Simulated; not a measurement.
# WGa3, r2SCAN: a self-consistent calculation at fixed positions

Program: an electronic-structure code (development build), plane waves with its own PAW datasets. The cell is a crystal's, with a point defect. It was generated, and needn't be a real material.

## Input

Lengths are in Å, energies in eV and positions fractional. Keys for the starting density, mixing and convergence are left out.

```yaml
crystal:
  lattice:
    - [4.031758, -0.025872, 0.01529]
    - [-0.025872, 3.834586, -0.046914]
    - [0.01529, -0.046914, 3.973156]
  atoms:
    - { symbol: W, position: [0.029617, 0.008844, 0.001069] }
    - { symbol: Ga, position: [0.014599, 0.495717, 0.497666] }
    - { symbol: Ga, position: [0.527298, 0.996347, 0.468513] }
    - { symbol: Ga, position: [0.502631, 0.487598, 0.015033] }
kpoints:
  mp_grid: { grid: [5, 5, 5], shift: [0.0, 0.5, 0.5] }
magnetization:
  spin_polarized: false
scf:
  occupations: { method: gaussian, width: 0.0553 }
  lower_state_search: "off"
hamiltonian:
  pseudopotentials: { kind: paw }
  xc: r2scan
basis:
  ecutwfc: 500
```

## Result

- Free energy: -21766.3214 eV per cell, -5441.5803 eV per atom (its zero depends on the PAW datasets)
- Energy extrapolated to zero smearing: -21766.3191 eV per cell
- Valence electrons: 53
- k-points at the start of the run: 63
- Spin: not polarised

Electrons near each atom are the smooth valence density's integral over a sphere (radii in Å: W 1.40, Ga 1.40). The spheres may overlap, only waves up to 11 Å⁻¹ are summed, and the values aren't ionic charges.

| Atom | Electrons |
|---|---|
| W 1 | 12.42 |
| Ga 2 | 12.23 |
| Ga 3 | 12.25 |
| Ga 4 | 12.27 |

Long-wave Fourier components of the smooth valence density, as its integral over the cell times exp(-iG·r), in electrons:

| h k l | d, Å | Re | Im |
|---|---|---|---|
| 1 0 0 | 4.031 | -0.85 | -0.81 |
| 0 0 1 | 3.972 | -0.65 | -3.25 |
| 0 1 0 | 3.833 | -0.86 | -1.38 |
| 1 0 1 | 2.840 | -2.04 | 0.54 |
| 1 0 -1 | 2.819 | -2.65 | -4.15 |
| 1 -1 0 | 2.796 | -1.88 | 1.03 |
| 0 1 -1 | 2.792 | -1.73 | -0.20 |
| 1 1 0 | 2.760 | -2.17 | 0.76 |
| 0 1 1 | 2.726 | -1.91 | -1.84 |
| 1 -1 1 | 2.311 | 28.0 | -2.93 |
| 1 1 -1 | 2.280 | 27.2 | -3.16 |
| 1 -1 -1 | 2.263 | 27.0 | -4.51 |
| 1 1 1 | 2.254 | 27.4 | -1.45 |
| 2 0 0 | 2.016 | 24.0 | -5.23 |

This state isn't known to be the ground state.
